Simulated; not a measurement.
# Ce6Mo8Br2, a composed functional: a self-consistent calculation at fixed positions

Program: an electronic-structure code (development build), plane waves with its own PAW datasets. The cell is a known structure type with other elements put in, at an estimated volume. It was generated, and needn't be a real material.

## Input

Lengths are in Å, energies in eV and positions fractional. Keys for the starting density, mixing and convergence are left out.

```yaml
crystal:
  lattice:
    - [-4.062029, 4.062029, 5.622637]
    - [4.062029, -4.062029, 5.622637]
    - [4.062029, 4.062029, -5.622637]
  atoms:
    - { symbol: Ce, position: [0.25, 0.25, 0.0] }
    - { symbol: Ce, position: [0.75, 0.75, 0.0] }
    - { symbol: Ce, position: [0.66085, 0.83915, 0.5] }
    - { symbol: Ce, position: [0.83915, 0.33915, 0.1783] }
    - { symbol: Ce, position: [0.33915, 0.16085, 0.5] }
    - { symbol: Ce, position: [0.16085, 0.66085, 0.8217] }
    - { symbol: Mo, position: [0.34153, 0.55477, 0.5] }
    - { symbol: Mo, position: [0.55477, 0.05477, 0.21324] }
    - { symbol: Mo, position: [0.05477, 0.84153, 0.5] }
    - { symbol: Mo, position: [0.84153, 0.34153, 0.78676] }
    - { symbol: Mo, position: [0.15847, 0.65847, 0.21324] }
    - { symbol: Mo, position: [0.94523, 0.15847, 0.5] }
    - { symbol: Mo, position: [0.44523, 0.94523, 0.78676] }
    - { symbol: Mo, position: [0.65847, 0.44523, 0.5] }
    - { symbol: Br, position: [0.0, 0.0, 0.0] }
    - { symbol: Br, position: [0.5, 0.5, 0.0] }
kpoints:
  mp_grid: { grid: [3, 3, 3], shift: [0.5, 0.5, 0.5] }
magnetization:
  spin_polarized: false
scf:
  occupations: { method: cold, width: 0.0603 }
  lower_state_search: standard
hamiltonian:
  pseudopotentials: { kind: paw }
  xc: { exchange: r2scan, correlation: pbe }
basis:
  ecutwfc: 500
```

## Result

- Free energy: -84850.4232 eV per cell, -5303.1515 eV per atom (its zero depends on the PAW datasets)
- Energy extrapolated to zero smearing: -84850.4222 eV per cell
- Valence electrons: 198
- k-points at the start of the run: 6
- Spin: not polarised

Electrons near each atom are the smooth valence density's integral over a sphere (radii in Å: Ce 1.40, Mo 1.40, Br 1.40). The spheres may overlap, only waves up to 11 Å⁻¹ are summed, and the values aren't ionic charges.

| Atom | Electrons |
|---|---|
| Ce 1 | 9.43 |
| Ce 2 | 9.43 |
| Ce 3 | 9.31 |
| Ce 4 | 9.31 |
| Ce 5 | 9.31 |
| Ce 6 | 9.31 |
| Mo 7 | 12.67 |
| Mo 8 | 12.67 |
| Mo 9 | 12.67 |
| Mo 10 | 12.67 |
| Mo 11 | 12.67 |
| Mo 12 | 12.67 |
| Mo 13 | 12.67 |
| Mo 14 | 12.67 |
| Br 15 | 6.32 |
| Br 16 | 6.32 |

Long-wave Fourier components of the smooth valence density, as its integral over the cell times exp(-iG·r), in electrons:

| h k l | d, Å | Re | Im |
|---|---|---|---|
| 0 0 1 | 5.745 | -17.7 | 0.00 |
| 1 -1 0 | 5.745 | -17.7 | 0.00 |
| 1 1 -1 | 5.623 | -46.0 | 0.00 |
| 1 -1 1 | 4.062 | -8.09 | 0.00 |
| 1 -1 -1 | 4.062 | -8.09 | 0.00 |
| 0 2 -1 | 4.018 | 11.5 | 0.00 |
| 1 1 0 | 4.018 | 11.5 | 0.00 |
| 1 1 -2 | 4.018 | 11.5 | 0.00 |
| 2 0 -1 | 4.018 | 11.5 | 0.00 |
| 0 1 1 | 3.457 | 0.11 | 0.00 |
| 0 1 -2 | 3.457 | -0.11 | 0.00 |
| 1 0 1 | 3.457 | -0.11 | 0.00 |
| 1 0 -2 | 3.457 | 0.11 | 0.00 |
| 1 -2 0 | 3.457 | -0.11 | 0.00 |

This state isn't known to be the ground state.
